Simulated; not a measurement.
# Mg2Tl2, r2SCAN: a self-consistent calculation at fixed positions

Program: an electronic-structure code (development build), plane waves with its own PAW datasets. The cell is strained, with displaced atoms. It was generated, and needn't be a real material.

## Input

Lengths are in Å, energies in eV and positions fractional. Keys for the starting density, mixing and convergence are left out.

```yaml
crystal:
  lattice:
    - [7.144725, -0.013167, -0.015938]
    - [-0.006583, 3.627177, 0.012509]
    - [-0.007969, 0.012509, 3.633711]
  atoms:
    - { symbol: Mg, position: [0.992499, 0.019497, 0.033911] }
    - { symbol: Mg, position: [0.491687, 0.977866, 0.975726] }
    - { symbol: Tl, position: [0.238789, 0.522425, 0.456513] }
    - { symbol: Tl, position: [0.762522, 0.514623, 0.492846] }
kpoints:
  mp_grid: { grid: [3, 5, 5], shift: [0.5, 0.5, 0.5] }
magnetization:
  spin_polarized: false
scf:
  occupations: { method: fermi_dirac, width: 0.0233 }
  lower_state_search: "off"
hamiltonian:
  pseudopotentials: { kind: paw }
  xc: r2scan
basis:
  ecutwfc: 500
```

## Result

- Free energy: -26770.0875 eV per cell, -6692.5219 eV per atom (its zero depends on the PAW datasets)
- Energy extrapolated to zero smearing: -26770.0852 eV per cell
- Valence electrons: 46
- k-points at the start of the run: 38
- Spin: not polarised

Electrons near each atom are the smooth valence density's integral over a sphere (radii in Å: Mg 1.40, Tl 1.40). The spheres may overlap, only waves up to 11 Å⁻¹ are summed, and the values aren't ionic charges.

| Atom | Electrons |
|---|---|
| Mg 1 | 8.84 |
| Mg 2 | 8.75 |
| Tl 3 | 11.39 |
| Tl 4 | 11.39 |

Long-wave Fourier components of the smooth valence density, as its integral over the cell times exp(-iG·r), in electrons:

| h k l | d, Å | Re | Im |
|---|---|---|---|
| 1 0 0 | 7.145 | 1.71 | -0.05 |
| 0 0 1 | 3.634 | -1.33 | -3.09 |
| 0 1 0 | 3.627 | -1.38 | 2.06 |
| 2 0 0 | 3.572 | -1.17 | 1.64 |
| 1 0 -1 | 3.245 | 0.40 | 2.53 |
| 1 -1 0 | 3.239 | -1.54 | 1.70 |
| 1 0 1 | 3.233 | -2.71 | -3.13 |
| 1 1 0 | 3.229 | -0.61 | -1.85 |
| 0 1 1 | 2.576 | 23.8 | 0.21 |
| 0 1 -1 | 2.558 | 23.8 | -2.52 |
| 2 0 -1 | 2.553 | 23.9 | -0.20 |
| 2 -1 0 | 2.550 | 23.9 | 2.37 |
| 2 0 1 | 2.542 | 23.5 | 2.50 |
| 2 1 0 | 2.541 | 23.9 | 0.01 |

This state isn't known to be the ground state.
